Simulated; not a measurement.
# EuSn2As2, a composed functional: a self-consistent calculation at fixed positions

Program: an electronic-structure code (development build), plane waves with its own PAW datasets. The cell is a known structure type with other elements put in, at an estimated volume. It was generated, and needn't be a real material.

## Input

Lengths are in Å, energies in eV and positions fractional. Keys for the starting density, mixing and convergence are left out.

```yaml
crystal:
  lattice:
    - [2.124946, 3.680513, 0.0]
    - [-2.124946, 3.680513, 0.0]
    - [0.0, -2.453675, 9.005918]
  atoms:
    - { symbol: Eu, position: [0.0, 0.0, 0.0] }
    - { symbol: Sn, position: [0.2086, 0.2086, 0.6258] }
    - { symbol: Sn, position: [0.7914, 0.7914, 0.3742] }
    - { symbol: As, position: [0.40736, 0.40736, 0.22208] }
    - { symbol: As, position: [0.59264, 0.59264, 0.77792] }
kpoints:
  mp_grid: { grid: [5, 5, 2], shift: [0.5, 0.5, 0.5] }
magnetization:
  spin_polarized: false
scf:
  occupations: { method: cold, width: 0.0101 }
  lower_state_search: "off"
hamiltonian:
  pseudopotentials: { kind: paw }
  xc: { exchange: { slater: 0.79, rpw86: 0.21 }, correlation: vwn5 }
basis:
  ecutwfc: 420
```

## Result

- Free energy: -30109.7835 eV per cell, -6021.9567 eV per atom (its zero depends on the PAW datasets)
- Energy extrapolated to zero smearing: -30109.7832 eV per cell
- Valence electrons: 75
- k-points at the start of the run: 15
- Spin: not polarised

Electrons near each atom are the smooth valence density's integral over a sphere (radii in Å: Eu 1.40, Sn 1.40, As 1.40). The spheres may overlap, only waves up to 11 Å⁻¹ are summed, and the values aren't ionic charges.

| Atom | Electrons |
|---|---|
| Eu 1 | 14.73 |
| Sn 2 | 12.17 |
| Sn 3 | 12.17 |
| As 4 | 14.07 |
| As 5 | 14.07 |

Long-wave Fourier components of the smooth valence density, as its integral over the cell times exp(-iG·r), in electrons:

| h k l | d, Å | Re | Im |
|---|---|---|---|
| 0 0 1 | 9.006 | 2.36 | 0.00 |
| 0 0 2 | 4.503 | -10.7 | 0.00 |
| 0 1 0 | 3.647 | -2.86 | 0.00 |
| 1 1 -1 | 3.647 | -2.88 | 0.00 |
| 1 0 0 | 3.647 | -2.86 | 0.00 |
| 0 1 -1 | 3.551 | 3.76 | 0.00 |
| 1 0 -1 | 3.551 | 3.76 | 0.00 |
| 1 1 0 | 3.551 | 3.76 | 0.00 |
| 0 1 1 | 3.232 | 4.40 | 0.00 |
| 1 0 1 | 3.232 | 4.40 | 0.00 |
| 1 1 -2 | 3.232 | 4.39 | 0.00 |
| 0 1 -2 | 3.042 | 45.5 | 0.00 |
| 1 0 -2 | 3.042 | 45.5 | 0.00 |
| 1 1 1 | 3.042 | 45.5 | 0.00 |

This state isn't known to be the ground state.
